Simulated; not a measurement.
# Ho2Cl2O4H4C, r2SCAN: a self-consistent calculation at fixed positions

Program: an electronic-structure code (development build), plane waves with its own PAW datasets. The cell is a crystal's, with a point defect. It was generated, and needn't be a real material.

## Input

Lengths are in Å, energies in eV and positions fractional. Keys for the starting density, mixing and convergence are left out.

```yaml
crystal:
  lattice:
    - [6.435761, 0.118121, -0.036895]
    - [0.068864, 3.652677, 0.009613]
    - [-2.046944, -0.020095, 6.429742]
  atoms:
    - { symbol: Ho, position: [0.282125, 0.265881, 0.109823] }
    - { symbol: Ho, position: [0.716606, 0.756023, 0.891893] }
    - { symbol: Cl, position: [0.240211, 0.738142, 0.422783] }
    - { symbol: Cl, position: [0.773862, 0.251007, 0.581536] }
    - { symbol: O, position: [0.101125, 0.728308, 0.906848] }
    - { symbol: O, position: [0.896604, 0.265724, 0.089809] }
    - { symbol: H, position: [0.134181, 0.755445, 0.77307] }
    - { symbol: H, position: [0.871376, 0.262728, 0.224826] }
    - { symbol: O, position: [0.54885, 0.750173, 0.164845] }
    - { symbol: O, position: [0.452631, 0.253851, 0.839361] }
    - { symbol: H, position: [0.659345, 0.75261, 0.298622] }
    - { symbol: H, position: [0.331721, 0.258062, 0.695762] }
    - { symbol: C, position: [0.078508, 0.321888, 0.51575] }
kpoints:
  mp_grid: { grid: [3, 5, 3], shift: [0.5, 0.0, 0.0] }
magnetization:
  spin_polarized: false
scf:
  occupations: { method: methfessel_paxton, width: 0.1523 }
hamiltonian:
  pseudopotentials: { kind: paw }
  xc: r2scan
basis:
  ecutwfc: 500
```

## Result

- Free energy: -27419.5253 eV per cell, -2109.1943 eV per atom (its zero depends on the PAW datasets)
- Energy extrapolated to zero smearing: -27419.4854 eV per cell
- Valence electrons: 88
- k-points at the start of the run: 23
- Spin: not polarised

Electrons near each atom are the smooth valence density's integral over a sphere (radii in Å: Ho 1.40, Cl 1.28, O 0.95, H 0.66, C 1.06). The spheres may overlap, only waves up to 11 Å⁻¹ are summed, and the values aren't ionic charges.

| Atom | Electrons |
|---|---|
| Ho 1 | 18.83 |
| Ho 2 | 18.81 |
| Cl 3 | 6.26 |
| Cl 4 | 6.24 |
| O 5 | 5.88 |
| O 6 | 5.90 |
| H 7 | 0.98 |
| H 8 | 1.04 |
| O 9 | 5.89 |
| O 10 | 5.82 |
| H 11 | 1.07 |
| H 12 | 0.93 |
| C 13 | 3.24 |

Long-wave Fourier components of the smooth valence density, as its integral over the cell times exp(-iG·r), in electrons:

| h k l | d, Å | Re | Im |
|---|---|---|---|
| 0 0 1 | 6.418 | 30.1 | 0.38 |
| 1 0 0 | 6.118 | -4.70 | -1.63 |
| 1 0 -1 | 5.325 | 11.0 | 1.22 |
| 1 0 1 | 3.871 | -21.7 | 2.09 |
| 0 1 0 | 3.651 | -3.82 | -2.53 |
| 1 0 -2 | 3.290 | 22.0 | -0.13 |
| 0 0 2 | 3.209 | 9.53 | -0.49 |
| 1 1 0 | 3.188 | -19.8 | 0.35 |
| 0 1 1 | 3.181 | -11.3 | 3.17 |
| 2 0 -1 | 3.167 | -15.2 | 1.16 |
| 0 1 -1 | 3.166 | 10.5 | 1.04 |
| 1 -1 0 | 3.085 | 16.6 | 5.05 |
| 2 0 0 | 3.059 | -21.2 | -1.53 |
| 1 1 -1 | 3.051 | -13.5 | 3.07 |

This state isn't known to be the ground state.
